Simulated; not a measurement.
# Zr4As4, PBE: a self-consistent calculation at fixed positions

Program: an electronic-structure code (development build), plane waves with its own PAW datasets. The cell is strained, with displaced atoms. It was generated, and needn't be a real material.

## Input

Lengths are in Å, energies in eV and positions fractional. Keys for the starting density, mixing and convergence are left out.

```yaml
crystal:
  lattice:
    - [1.903746, 3.258451, 0.02672]
    - [-1.87716, 3.243101, 0.047468]
    - [-0.070181, 0.144881, 13.30404]
  atoms:
    - { symbol: Zr, position: [0.334829, 0.333457, 0.120219] }
    - { symbol: Zr, position: [0.663401, 0.647158, 0.606363] }
    - { symbol: Zr, position: [0.331153, 0.364249, 0.382806] }
    - { symbol: Zr, position: [0.682279, 0.649571, 0.888203] }
    - { symbol: As, position: [0.009624, 0.984512, 0.005157] }
    - { symbol: As, position: [0.01848, 0.015962, 0.505482] }
    - { symbol: As, position: [0.643116, 0.666744, 0.249908] }
    - { symbol: As, position: [0.299528, 0.37869, 0.761661] }
kpoints:
  mp_grid: { grid: [6, 6, 2], shift: [0.0, 0.5, 0.0] }
magnetization:
  spin_polarized: false
scf:
  occupations: { method: fermi_dirac }
  lower_state_search: "off"
hamiltonian:
  pseudopotentials: { kind: paw }
  xc: pbe
basis:
  ecutwfc: 420
```

## Result

- Free energy: -36168.5094 eV per cell, -4521.0637 eV per atom (its zero depends on the PAW datasets)
- Energy extrapolated to zero smearing: -36168.4647 eV per cell
- Valence electrons: 108
- k-points at the start of the run: 36
- Spin: not polarised

Electrons near each atom are the smooth valence density's integral over a sphere (radii in Å: Zr 1.40, As 1.40). The spheres may overlap, only waves up to 11 Å⁻¹ are summed, and the values aren't ionic charges.

| Atom | Electrons |
|---|---|
| Zr 1 | 10.10 |
| Zr 2 | 10.12 |
| Zr 3 | 10.04 |
| Zr 4 | 10.10 |
| As 5 | 14.53 |
| As 6 | 14.62 |
| As 7 | 14.30 |
| As 8 | 14.20 |

Long-wave Fourier components of the smooth valence density, as its integral over the cell times exp(-iG·r), in electrons:

| h k l | d, Å | Re | Im |
|---|---|---|---|
| 0 0 1 | 13.301 | 0.68 | -1.06 |
| 0 0 2 | 6.651 | 5.66 | 0.27 |
| 0 0 3 | 4.434 | -3.87 | 2.01 |
| 0 0 4 | 3.325 | 17.4 | -6.37 |
| 1 0 0 | 3.280 | -1.12 | -3.48 |
| 0 1 0 | 3.256 | -7.01 | 1.76 |
| 1 1 0 | 3.250 | 1.65 | -2.14 |
| 1 0 1 | 3.186 | 4.06 | 4.05 |
| 1 0 -1 | 3.183 | -3.37 | -3.82 |
| 0 1 1 | 3.178 | 3.41 | -1.08 |
| 1 1 1 | 3.174 | -5.48 | 2.75 |
| 0 1 -1 | 3.148 | -2.74 | 3.11 |
| 1 1 -1 | 3.141 | 2.90 | 3.93 |
| 0 1 2 | 2.949 | 30.2 | -3.99 |

This state isn't known to be the ground state.
